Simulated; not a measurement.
# Be2B, PBE: a self-consistent calculation at fixed positions

Program: an electronic-structure code (development build), plane waves with its own PAW datasets. The cell matches entry 9009052 of the Crystallography Open Database, at 1.029 times its volume per atom.

## Input

Lengths are in Å, energies in eV and positions fractional. Keys for the starting density, mixing and convergence are left out.

```yaml
crystal:
  lattice:
    - [0.0, 2.357128, 2.357128]
    - [2.357128, 0.0, 2.357128]
    - [2.357128, 2.357128, 0.0]
  atoms:
    - { symbol: Be, position: [0.25, 0.25, 0.25] }
    - { symbol: Be, position: [0.75, 0.75, 0.75] }
    - { symbol: B, position: [0.0, 0.0, 0.0] }
kpoints:
  mp_grid: { grid: [7, 7, 7], shift: [0.0, 0.0, 0.0] }
magnetization:
  spin_polarized: false
scf:
  occupations: { method: fermi_dirac }
  lower_state_search: "off"
hamiltonian:
  pseudopotentials: { kind: paw }
  xc: pbe
basis:
  ecutwfc: 420
```

## Result

- Free energy: -341.2315 eV per cell, -113.7438 eV per atom (its zero depends on the PAW datasets)
- Energy extrapolated to zero smearing: -341.2119 eV per cell
- Valence electrons: 7
- k-points at the start of the run: 20
- Spin: not polarised

Electrons near each atom are the smooth valence density's integral over a sphere (radii in Å: Be 1.31, B 1.15). The spheres may overlap, only waves up to 11 Å⁻¹ are summed, and the values aren't ionic charges.

| Atom | Electrons |
|---|---|
| Be 1 | 2.33 |
| Be 2 | 2.33 |
| B 3 | 2.96 |

Long-wave Fourier components of the smooth valence density, as its integral over the cell times exp(-iG·r), in electrons:

| h k l | d, Å | Re | Im |
|---|---|---|---|
| 0 0 1 | 2.722 | 1.20 | 0.00 |
| 0 1 0 | 2.722 | 1.20 | 0.00 |
| 1 0 0 | 2.722 | 1.20 | 0.00 |
| 1 1 1 | 2.722 | 1.20 | 0.00 |
| 0 1 1 | 2.357 | 0.39 | 0.00 |
| 1 0 1 | 2.357 | 0.39 | 0.00 |
| 1 1 0 | 2.357 | 0.39 | 0.00 |
| 0 1 -1 | 1.667 | 0.05 | 0.00 |
| 1 0 -1 | 1.667 | 0.05 | 0.00 |
| 1 1 2 | 1.667 | 0.05 | 0.00 |
| 1 2 1 | 1.667 | 0.05 | 0.00 |
| 1 -1 0 | 1.667 | 0.05 | 0.00 |
| 2 1 1 | 1.667 | 0.05 | 0.00 |
| 0 1 2 | 1.421 | -0.03 | 0.00 |

This state isn't known to be the ground state.
